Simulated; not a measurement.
# Sr4N8Pb2, PBE: a self-consistent calculation at fixed positions

Program: an electronic-structure code (development build), plane waves with its own PAW datasets. The cell is a slab in vacuum. It was generated, and needn't be a real material.

## Input

Lengths are in Å, energies in eV and positions fractional. Keys for the starting density, mixing and convergence are left out.

```yaml
crystal:
  lattice:
    - [3.505352, 0.0, 0.0]
    - [-0.037495, 6.136301, 0.0]
    - [0.0, 0.0, 23.76891578]
  atoms:
    - { symbol: Sr, position: [0.495528, 0.08335, 0.31937024] }
    - { symbol: Sr, position: [0.510875, 0.920054, 0.46808198] }
    - { symbol: Sr, position: [0.538751, 0.569384, 0.68510129] }
    - { symbol: Sr, position: [0.528602, 0.407471, 0.52970001] }
    - { symbol: "N", position: [0.980919, 0.350163, 0.31309785] }
    - { symbol: "N", position: [0.020975, 0.648855, 0.47544696] }
    - { symbol: "N", position: [0.031016, 0.831512, 0.68690216] }
    - { symbol: "N", position: [0.044978, 0.144353, 0.52809619] }
    - { symbol: "N", position: [0.520794, 0.203436, 0.63099025] }
    - { symbol: "N", position: [0.519822, 0.779997, 0.58667699] }
    - { symbol: "N", position: [0.466438, 0.717827, 0.36921123] }
    - { symbol: "N", position: [0.522488, 0.259827, 0.41531736] }
    - { symbol: Pb, position: [0.020407, 0.988013, 0.60956098] }
    - { symbol: Pb, position: [0.003414, 0.504721, 0.39397418] }
kpoints:
  mp_grid: { grid: [5, 3, 1], shift: [0.5, 0.0, 0.0] }
magnetization:
  spin_polarized: false
scf:
  occupations: { method: fermi_dirac }
hamiltonian:
  pseudopotentials: { kind: paw }
  xc: pbe
basis:
  ecutwfc: 420
efield:
  axis: 3
  dipole_correction: true
  amplitude: -0.255
```

## Result

- Free energy: -41047.2142 eV per cell, -2931.9439 eV per atom (its zero depends on the PAW datasets)
- Energy extrapolated to zero smearing: -41046.8131 eV per cell
- Valence electrons: 108
- k-points at the start of the run: 8
- Spin: not polarised

Electrons near each atom are the smooth valence density's integral over a sphere (radii in Å: Sr 1.40, N 1.02, Pb 1.40). The spheres may overlap, only waves up to 11 Å⁻¹ are summed, and the values aren't ionic charges.

| Atom | Electrons |
|---|---|
| Sr 1 | 8.22 |
| Sr 2 | 8.28 |
| Sr 3 | 8.21 |
| Sr 4 | 8.26 |
| N 5 | 4.59 |
| N 6 | 4.69 |
| N 7 | 4.66 |
| N 8 | 4.69 |
| N 9 | 4.59 |
| N 10 | 4.61 |
| N 11 | 4.61 |
| N 12 | 4.60 |
| Pb 13 | 12.38 |
| Pb 14 | 12.29 |

Long-wave Fourier components of the smooth valence density, as its integral over the cell times exp(-iG·r), in electrons:

| h k l | d, Å | Re | Im |
|---|---|---|---|
| 0 0 1 | 23.769 | -78.0 | 0.44 |
| 0 0 2 | 11.884 | 17.0 | 0.18 |
| 0 0 3 | 7.923 | 21.6 | -1.17 |
| 0 1 0 | 6.136 | 0.63 | 0.51 |
| 0 0 4 | 5.942 | -18.5 | 1.23 |
| 0 1 1 | 5.941 | -10.4 | 7.21 |
| 0 1 -1 | 5.941 | 8.72 | -7.70 |
| 0 1 2 | 5.452 | 5.83 | -15.7 |
| 0 1 -2 | 5.452 | -4.22 | 15.1 |
| 0 1 3 | 4.851 | 8.71 | 19.4 |
| 0 1 -3 | 4.851 | -8.03 | -18.0 |
| 0 0 5 | 4.754 | -1.23 | -0.47 |
| 0 1 4 | 4.269 | -15.4 | -11.8 |
| 0 1 -4 | 4.269 | 12.0 | 9.95 |

This state isn't known to be the ground state.
